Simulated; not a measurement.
# Cu2La2I2O2, r2SCAN +U: a self-consistent calculation at fixed positions

Program: an electronic-structure code (development build), plane waves with its own PAW datasets. The cell is a known structure type with other elements put in, at an estimated volume. It was generated, and needn't be a real material.

## Input

Lengths are in Å, energies in eV and positions fractional. Keys for the starting density, mixing and convergence are left out.

```yaml
crystal:
  lattice:
    - [4.39214514, 0.0, 0.0]
    - [0.0, 4.39214514, 0.0]
    - [0.0, 0.0, 9.50055494]
  atoms:
    - { symbol: Cu, position: [0.25, 0.75, 0.5], spin: 0.93 }
    - { symbol: Cu, position: [0.75, 0.25, 0.5], spin: 0.93 }
    - { symbol: La, position: [0.25, 0.25, 0.1398], spin: 0.93 }
    - { symbol: La, position: [0.75, 0.75, 0.8602], spin: 0.93 }
    - { symbol: I, position: [0.25, 0.25, 0.6698], spin: 0.93 }
    - { symbol: I, position: [0.75, 0.75, 0.3302], spin: 0.93 }
    - { symbol: O, position: [0.25, 0.75, 0.0], spin: 0.93 }
    - { symbol: O, position: [0.75, 0.25, 0.0], spin: 0.93 }
kpoints:
  mp_grid: { grid: [4, 4, 2], shift: [0.5, 0.5, 0.0] }
magnetization:
  spin_polarized: true
scf:
  occupations: { method: fermi_dirac }
  lower_state_search: "off"
hamiltonian:
  pseudopotentials: { kind: paw }
  xc: r2scan
  hubbard:
    projectors: all-electron-ortho-atomic
    sites: [{ species: Cu, l: d, u: 7.19, j: 0.82 }]
basis:
  ecutwfc: 500
```

## Result

- Free energy: -41990.6660 eV per cell, -5248.8333 eV per atom (its zero depends on the PAW datasets)
- Valence electrons: 106
- Spin: collinear
- Total spin moment of the cell: about 0.9 μB

Electrons near each atom are the smooth valence density's integral over a sphere (radii in Å: Cu 1.40, La 1.40, I 1.40, O 0.95). The spheres may overlap, only waves up to 11 Å⁻¹ are summed, and the values aren't ionic charges. The spin moments are the program's own, from other spheres that don't overlap.

| Atom | Electrons | Spin moment, μB |
|---|---|---|
| Cu 1 | 18.43 | 0.07 |
| Cu 2 | 18.43 | 0.07 |
| La 3 | 8.10 | 0.06 |
| La 4 | 8.10 | 0.06 |
| I 5 | 15.15 | 0.06 |
| I 6 | 15.15 | 0.06 |
| O 7 | 5.62 | 0.01 |
| O 8 | 5.62 | 0.01 |

Long-wave Fourier components of the smooth valence density, as its integral over the cell times exp(-iG·r), in electrons:

| h k l | d, Å | Re | Im |
|---|---|---|---|
| 0 0 1 | 9.501 | -28.1 | 0.00 |
| 0 0 2 | 4.750 | 28.1 | 0.00 |
| 0 1 1 | 3.987 | 12.6 | 0.00 |
| 0 1 -1 | 3.987 | -12.6 | 0.00 |
| 1 0 1 | 3.987 | 12.6 | 0.00 |
| 1 0 -1 | 3.987 | -12.6 | 0.00 |
| 0 1 2 | 3.225 | -26.9 | 0.00 |
| 0 1 -2 | 3.225 | 26.9 | 0.00 |
| 1 0 2 | 3.225 | -26.9 | 0.00 |
| 1 0 -2 | 3.225 | 26.9 | 0.00 |
| 0 0 3 | 3.167 | -7.03 | 0.00 |
| 1 1 0 | 3.106 | 9.86 | 0.00 |
| 1 -1 0 | 3.106 | -9.86 | 0.00 |
| 1 1 1 | 2.952 | -15.3 | 0.00 |

This state isn't known to be the ground state.
